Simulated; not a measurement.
# Au4Ca4, a composed functional: a self-consistent calculation at fixed positions

Program: an electronic-structure code (development build), plane waves with its own PAW datasets. The cell is a known structure type with other elements put in, then strained and with its atoms displaced. It was generated, and needn't be a real material.

## Input

Lengths are in Å, energies in eV and positions fractional. Keys for the starting density, mixing and convergence are left out.

```yaml
crystal:
  lattice:
    - [6.97898, -0.006016, 0.03163]
    - [-0.005894, 6.824121, 0.020683]
    - [0.016915, 0.011291, 3.715249]
  atoms:
    - { symbol: Au, position: [0.21039, 0.023519, 0.291279] }
    - { symbol: Au, position: [0.819379, 0.984763, 0.782269] }
    - { symbol: Au, position: [0.698113, 0.51607, 0.8262] }
    - { symbol: Au, position: [0.338005, 0.557796, 0.31405] }
    - { symbol: Ca, position: [0.58615, 0.237092, 0.15187] }
    - { symbol: Ca, position: [0.394746, 0.776131, 0.786692] }
    - { symbol: Ca, position: [0.121586, 0.355742, 0.765813] }
    - { symbol: Ca, position: [0.922521, 0.721895, 0.26441] }
kpoints:
  mp_grid: { grid: [2, 2, 3], shift: [0, 0, 0] }
magnetization:
  spin_polarized: false
scf:
  occupations: { method: fermi_dirac }
hamiltonian:
  pseudopotentials: { kind: paw }
  xc:
    exchange: hjs_pbesol
    correlation: pbesol
    exx: { coeff: 0.17, omega: 0.196 }
basis:
  ecutwfc: 420
```

## Result

The hybrid ran on the mesh above. Its free energy and density were then corrected to a 3×3×5 mesh, by adding the change that a PBEsol run showed between the two meshes.

- Free energy: -59332.4980 eV per cell, -7416.5623 eV per atom (its zero depends on the PAW datasets)
- Valence electrons: 116
- k-points at the start of the run: 8
- Spin: not polarised

Electrons near each atom are the smooth valence density's integral over a sphere (radii in Å: Au 1.40, Ca 1.40). The spheres may overlap, only waves up to 11 Å⁻¹ are summed, and the values aren't ionic charges.

| Atom | Electrons |
|---|---|
| Au 1 | 17.92 |
| Au 2 | 17.92 |
| Au 3 | 18.06 |
| Au 4 | 18.19 |
| Ca 5 | 8.75 |
| Ca 6 | 9.01 |
| Ca 7 | 8.59 |
| Ca 8 | 8.73 |

Long-wave Fourier components of the smooth valence density, as its integral over the cell times exp(-iG·r), in electrons:

| h k l | d, Å | Re | Im |
|---|---|---|---|
| 1 0 0 | 6.979 | -3.41 | -2.22 |
| 0 1 0 | 6.824 | -3.80 | 8.63 |
| 1 -1 0 | 4.883 | 16.5 | -0.56 |
| 1 1 0 | 4.875 | 17.6 | -1.54 |
| 0 0 1 | 3.715 | 5.59 | 0.73 |
| 2 0 0 | 3.489 | -28.4 | 7.14 |
| 0 2 0 | 3.412 | 28.5 | -7.69 |
| 1 0 1 | 3.292 | -33.7 | 18.9 |
| 0 1 1 | 3.271 | -1.66 | -5.66 |
| 1 0 -1 | 3.267 | 27.3 | 12.2 |
| 0 1 -1 | 3.255 | -1.55 | -1.42 |
| 2 -1 0 | 3.109 | 20.7 | 4.33 |
| 2 1 0 | 3.105 | -28.5 | 3.54 |
| 1 -2 0 | 3.067 | 6.37 | -4.62 |

This state isn't known to be the ground state.
